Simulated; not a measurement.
# Co4La2, r2SCAN: a self-consistent calculation at fixed positions

Program: an electronic-structure code (development build), plane waves with its own PAW datasets. The cell is a known structure type with other elements put in, at an estimated volume. It was generated, and needn't be a real material.

## Input

Lengths are in Å, energies in eV and positions fractional. Keys for the starting density, mixing and convergence are left out.

```yaml
crystal:
  lattice:
    - [0.0, 3.751969, 3.751969]
    - [3.751969, 0.0, 3.751969]
    - [3.751969, 3.751969, 0.0]
  atoms:
    - { symbol: Co, position: [0.625, 0.625, 0.625] }
    - { symbol: Co, position: [0.125, 0.625, 0.625] }
    - { symbol: Co, position: [0.625, 0.625, 0.125] }
    - { symbol: Co, position: [0.625, 0.125, 0.625] }
    - { symbol: La, position: [0.0, 0.0, 0.0] }
    - { symbol: La, position: [0.25, 0.25, 0.25] }
kpoints:
  mp_grid: { grid: [4, 4, 4], shift: [0.0, 0.0, 0.0] }
magnetization:
  spin_polarized: false
scf:
  occupations: { method: methfessel_paxton, width: 0.025 }
  lower_state_search: "off"
hamiltonian:
  pseudopotentials: { kind: paw }
  xc: r2scan
basis:
  ecutwfc: 500
```

## Result

- Free energy: -33053.8279 eV per cell, -5508.9713 eV per atom (its zero depends on the PAW datasets)
- Energy extrapolated to zero smearing: -33053.8279 eV per cell
- Valence electrons: 90
- k-points at the start of the run: 8
- Spin: not polarised

Electrons near each atom are the smooth valence density's integral over a sphere (radii in Å: Co 1.39, La 1.40). The spheres may overlap, only waves up to 11 Å⁻¹ are summed, and the values aren't ionic charges.

| Atom | Electrons |
|---|---|
| Co 1 | 16.62 |
| Co 2 | 16.62 |
| Co 3 | 16.62 |
| Co 4 | 16.62 |
| La 5 | 8.52 |
| La 6 | 8.52 |

Long-wave Fourier components of the smooth valence density, as its integral over the cell times exp(-iG·r), in electrons:

| h k l | d, Å | Re | Im |
|---|---|---|---|
| 0 1 0 | 4.332 | -14.2 | 14.2 |
| 1 0 0 | 4.332 | -14.2 | 14.2 |
| 1 1 1 | 4.332 | -14.2 | -14.2 |
| 0 0 1 | 4.332 | -14.2 | 14.2 |
| 1 2 1 | 2.653 | 6.20 | 0.00 |
| 1 -1 0 | 2.653 | 6.20 | 0.00 |
| 2 1 1 | 2.653 | 6.20 | 0.00 |
| 0 1 -1 | 2.653 | 6.20 | 0.00 |
| 1 0 -1 | 2.653 | 6.20 | 0.00 |
| 1 1 2 | 2.653 | 6.20 | 0.00 |
| 0 2 1 | 2.263 | 17.1 | 17.1 |
| 2 0 1 | 2.263 | 17.1 | 17.1 |
| 1 1 -1 | 2.263 | 17.1 | -17.1 |
| 1 2 0 | 2.263 | 17.1 | 17.1 |

This state isn't known to be the ground state.
